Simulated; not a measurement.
# Mo2Rh6, PBE: a self-consistent calculation at fixed positions

Program: an electronic-structure code (development build), plane waves with its own PAW datasets. The cell is strained, with displaced atoms. It was generated, and needn't be a real material.

## Input

Lengths are in Å, energies in eV and positions fractional. Keys for the starting density, mixing and convergence are left out.

```yaml
crystal:
  lattice:
    - [2.746883, 4.78118, -0.040462]
    - [-2.961304, 4.904976, 0.117548]
    - [-0.125979, 0.035484, 4.337547]
  atoms:
    - { symbol: Mo, position: [0.333033, 0.333888, 0.24156] }
    - { symbol: Mo, position: [0.669688, 0.661226, 0.75679] }
    - { symbol: Rh, position: [0.833982, 0.825557, 0.276928] }
    - { symbol: Rh, position: [0.17322, 0.655224, 0.755233] }
    - { symbol: Rh, position: [0.332095, 0.825006, 0.247454] }
    - { symbol: Rh, position: [0.167042, 0.183553, 0.74904] }
    - { symbol: Rh, position: [0.819242, 0.318159, 0.251059] }
    - { symbol: Rh, position: [0.689721, 0.165483, 0.741707] }
kpoints:
  mp_grid: { grid: [4, 4, 4], shift: [0.0, 0.0, 0.5] }
magnetization:
  spin_polarized: false
scf:
  occupations: { method: fermi_dirac }
  lower_state_search: "off"
hamiltonian:
  pseudopotentials: { kind: paw }
  xc: pbe
basis:
  ecutwfc: 420
```

## Result

- Free energy: -48330.7092 eV per cell, -6041.3386 eV per atom (its zero depends on the PAW datasets)
- Energy extrapolated to zero smearing: -48330.5937 eV per cell
- Valence electrons: 130
- k-points at the start of the run: 32
- Spin: not polarised

Electrons near each atom are the smooth valence density's integral over a sphere (radii in Å: Mo 1.40, Rh 1.40). The spheres may overlap, only waves up to 11 Å⁻¹ are summed, and the values aren't ionic charges.

| Atom | Electrons |
|---|---|
| Mo 1 | 12.63 |
| Mo 2 | 12.59 |
| Rh 3 | 16.37 |
| Rh 4 | 16.42 |
| Rh 5 | 16.33 |
| Rh 6 | 16.37 |
| Rh 7 | 16.43 |
| Rh 8 | 16.41 |

Long-wave Fourier components of the smooth valence density, as its integral over the cell times exp(-iG·r), in electrons:

| h k l | d, Å | Re | Im |
|---|---|---|---|
| 0 1 0 | 5.005 | 0.63 | -1.28 |
| 1 1 0 | 4.839 | 5.57 | 1.50 |
| 1 0 0 | 4.820 | 3.70 | 1.16 |
| 0 0 1 | 4.332 | -1.50 | 0.17 |
| 0 1 1 | 3.372 | 4.72 | -2.55 |
| 1 0 -1 | 3.289 | -6.24 | -4.88 |
| 1 1 1 | 3.251 | -3.57 | -3.63 |
| 1 1 -1 | 3.205 | 4.68 | 0.18 |
| 0 1 -1 | 3.187 | -8.08 | 1.11 |
| 1 0 1 | 3.159 | 4.01 | -0.72 |
| 1 2 0 | 2.861 | -5.37 | -2.52 |
| 1 -1 0 | 2.849 | -5.81 | 3.39 |
| 2 1 0 | 2.757 | -5.75 | 5.32 |
| 0 2 0 | 2.502 | -35.7 | -1.65 |

This state isn't known to be the ground state.
